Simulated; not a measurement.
# O7Mg2P2As, r2SCAN: a self-consistent calculation at fixed positions

Program: an electronic-structure code (development build), plane waves with its own PAW datasets. The cell is a crystal's, with a point defect. It was generated, and needn't be a real material.

## Input

Lengths are in Å, energies in eV and positions fractional. Keys for the starting density, mixing and convergence are left out.

```yaml
crystal:
  lattice:
    - [3.520614, 4.417795, -0.035139]
    - [3.514885, -4.413304, 0.029918]
    - [1.192919, 0.03513, -4.765254]
  atoms:
    - { symbol: O, position: [0.001668, 0.994146, 0.98877] }
    - { symbol: O, position: [0.39749, 0.080155, 0.311681] }
    - { symbol: O, position: [0.929228, 0.588573, 0.69369] }
    - { symbol: O, position: [0.593032, 0.903785, 0.704986] }
    - { symbol: O, position: [0.057748, 0.377186, 0.276093] }
    - { symbol: Mg, position: [0.256836, 0.691429, 0.545032] }
    - { symbol: Mg, position: [0.693736, 0.276106, 0.521381] }
    - { symbol: P, position: [0.232535, 0.235399, 0.11566] }
    - { symbol: P, position: [0.776629, 0.814199, 0.877216] }
    - { symbol: O, position: [0.419643, 0.436124, 0.785301] }
    - { symbol: O, position: [0.618944, 0.629757, 0.220863] }
    - { symbol: As, position: [0.906888, 0.828729, 0.372108] }
kpoints:
  mp_grid: { grid: [4, 4, 4], shift: [0.0, 0.0, 0.5] }
magnetization:
  spin_polarized: false
scf:
  occupations: { method: fermi_dirac }
  lower_state_search: "off"
hamiltonian:
  pseudopotentials: { kind: paw }
  xc: r2scan
basis:
  ecutwfc: 500
```

## Result

- Free energy: -14212.6102 eV per cell, -1184.3842 eV per atom (its zero depends on the PAW datasets)
- Energy extrapolated to zero smearing: -14212.5595 eV per cell
- Valence electrons: 87
- k-points at the start of the run: 32
- Spin: not polarised

Electrons near each atom are the smooth valence density's integral over a sphere (radii in Å: O 0.95, Mg 1.40, P 1.39, As 1.40). The spheres may overlap, only waves up to 11 Å⁻¹ are summed, and the values aren't ionic charges.

| Atom | Electrons |
|---|---|
| O 1 | 5.89 |
| O 2 | 5.71 |
| O 3 | 5.79 |
| O 4 | 5.90 |
| O 5 | 5.83 |
| Mg 6 | 9.50 |
| Mg 7 | 9.02 |
| P 8 | 6.46 |
| P 9 | 6.97 |
| O 10 | 5.65 |
| O 11 | 5.66 |
| As 12 | 14.69 |

Long-wave Fourier components of the smooth valence density, as its integral over the cell times exp(-iG·r), in electrons:

| h k l | d, Å | Re | Im |
|---|---|---|---|
| 0 1 0 | 5.405 | 0.62 | 12.2 |
| 1 0 0 | 5.393 | 6.17 | 7.56 |
| 0 0 1 | 4.764 | -19.2 | -5.14 |
| 1 -1 0 | 4.415 | 8.17 | -4.78 |
| 1 0 1 | 3.992 | -0.74 | -12.8 |
| 0 1 1 | 3.953 | 1.12 | -12.2 |
| 1 1 0 | 3.412 | -1.19 | 12.3 |
| 0 1 -1 | 3.287 | 4.87 | -0.37 |
| 1 -1 1 | 3.262 | 13.0 | -3.62 |
| 1 0 -1 | 3.260 | 0.94 | 3.81 |
| 1 -1 -1 | 3.215 | 22.2 | 14.6 |
| 1 1 1 | 3.162 | -10.0 | -3.68 |
| 1 -2 0 | 2.705 | 7.41 | -11.5 |
| 0 2 0 | 2.703 | -5.87 | 6.05 |

This state isn't known to be the ground state.
